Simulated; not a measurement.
# Fe2, PBE with spin-orbit coupling: a self-consistent calculation at fixed positions

Program: an electronic-structure code (development build), plane waves with its own PAW datasets. The cell is a known structure type with other elements put in, at an estimated volume. It was generated, and needn't be a real material.

## Input

Lengths are in Å, energies in eV and positions fractional. Keys for the starting density, mixing and convergence are left out.

```yaml
crystal:
  lattice:
    - [2.44804069, -0.09209077, -0.08683842]
    - [0.05295854, 2.4859142, 0.03537306]
    - [-0.1785312, 0.1968222, 3.52543875]
  atoms:
    - { symbol: Fe, position: [0.01033184, 0.983890611, 0.979436868], spin: 3.09, spin_axis: [0.0, 0.0, 1.0] }
    - { symbol: Fe, position: [0.516824571, 0.485978586, 0.519577382], spin: 3.09, spin_axis: [0.86603, 0.0, -0.5] }
kpoints:
  mp_grid: { grid: [7, 7, 5], shift: [0.0, 0.5, 0.5] }
magnetization:
  noncollinear: true
  spin_orbit: true
scf:
  occupations: { method: cold, width: 0.0324 }
hamiltonian:
  pseudopotentials: { kind: paw_fr }
  xc: pbe
basis:
  ecutwfc: 420
```

## Result

The moments were held by a constraint that the input above leaves out: spin_locking {"lock_directions": true}.

- Free energy: -8960.9384 eV per cell, -4480.4692 eV per atom (its zero depends on the PAW datasets)
- Energy extrapolated to zero smearing: -8960.9384 eV per cell
- Valence electrons: 32
- k-points at the start of the run: 245
- Spin: spinor wavefunctions
- Total spin moment of the cell: about (1.1, 0.0, 0.6) μB

Electrons near each atom are the smooth valence density's integral over a sphere (radii in Å: Fe 1.40). The spheres may overlap, only waves up to 11 Å⁻¹ are summed, and the values aren't ionic charges. The spin moments are the program's own, under a smooth weight round each atom that overlaps its neighbours', so an atom can show some of a neighbour's spin and they needn't add up to the total.

| Atom | Electrons | Spin moment (x, y, z), μB |
|---|---|---|
| Fe 1 | 16.31 | 0.02, 0.00, 1.25 |
| Fe 2 | 16.31 | 1.09, 0.00, -0.61 |

Long-wave Fourier components of the smooth valence density, as its integral over the cell times exp(-iG·r), in electrons:

| h k l | d, Å | Re | Im |
|---|---|---|---|
| 0 0 1 | 3.514 | -0.01 | 3.14 |
| 0 1 0 | 2.481 | -0.01 | 0.13 |
| 1 0 0 | 2.442 | 0.03 | 0.41 |
| 0 1 1 | 2.094 | 17.2 | 1.69 |
| 1 0 -1 | 2.092 | 17.3 | -1.53 |
| 0 1 -1 | 1.965 | 16.2 | 1.48 |
| 1 0 1 | 1.928 | 15.8 | -1.30 |
| 0 0 2 | 1.757 | 14.0 | 0.09 |
| 1 -1 0 | 1.750 | 14.2 | -2.58 |
| 1 1 0 | 1.731 | 14.2 | 0.13 |
| 1 -1 -1 | 1.640 | -0.27 | -1.47 |
| 1 1 -1 | 1.562 | 0.01 | -1.23 |
| 1 1 1 | 1.544 | -0.02 | 1.87 |
| 1 -1 1 | 1.502 | 0.29 | 1.61 |
